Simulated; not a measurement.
# LiPb, PBE: a self-consistent calculation at fixed positions

Program: an electronic-structure code (development build), plane waves with its own PAW datasets. The cell is a known structure type with other elements put in, then strained and with its atoms displaced. It was generated, and needn't be a real material.

## Input

Lengths are in Å, energies in eV and positions fractional. Keys for the starting density, mixing and convergence are left out.

```yaml
crystal:
  lattice:
    - [-0.001466, 2.660362, 2.672565]
    - [2.663772, -0.025736, 2.696835]
    - [2.632509, 2.653368, 0.005528]
  atoms:
    - { symbol: Li, position: [0.034389, 0.88402, 0.072015] }
    - { symbol: Pb, position: [0.567788, 0.491491, 0.465425] }
kpoints:
  mp_grid: { grid: [6, 6, 6], shift: [0.0, 0.5, 0.5] }
magnetization:
  spin_polarized: false
scf:
  occupations: { method: fermi_dirac }
  lower_state_search: "off"
hamiltonian:
  pseudopotentials: { kind: paw }
  xc: pbe
basis:
  ecutwfc: 420
```

## Result

- Free energy: -12110.4141 eV per cell, -6055.2071 eV per atom (its zero depends on the PAW datasets)
- Energy extrapolated to zero smearing: -12110.3949 eV per cell
- Valence electrons: 17
- k-points at the start of the run: 108
- Spin: not polarised

Electrons near each atom are the smooth valence density's integral over a sphere (radii in Å: Li 1.40, Pb 1.40). The spheres may overlap, only waves up to 11 Å⁻¹ are summed, and the values aren't ionic charges.

| Atom | Electrons |
|---|---|
| Li 1 | 3.24 |
| Pb 2 | 12.14 |

Long-wave Fourier components of the smooth valence density, as its integral over the cell times exp(-iG·r), in electrons:

| h k l | d, Å | Re | Im |
|---|---|---|---|
| 0 1 0 | 3.111 | -6.34 | 0.87 |
| 1 0 0 | 3.073 | -5.13 | 2.77 |
| 1 1 1 | 3.071 | -5.68 | 1.31 |
| 0 0 1 | 3.062 | -5.77 | -2.49 |
| 1 1 0 | 2.682 | 7.57 | -1.54 |
| 1 0 1 | 2.670 | 7.70 | -2.41 |
| 0 1 1 | 2.649 | 7.82 | 2.18 |
| 0 1 -1 | 1.899 | 4.35 | 0.69 |
| 1 2 1 | 1.895 | 4.82 | 0.62 |
| 1 -1 0 | 1.892 | 4.23 | -2.92 |
| 2 1 1 | 1.885 | 4.58 | -2.31 |
| 1 0 -1 | 1.874 | 4.39 | -1.93 |
| 1 1 2 | 1.869 | 5.05 | -0.31 |
| 1 2 0 | 1.625 | -2.20 | 2.10 |

This state isn't known to be the ground state.
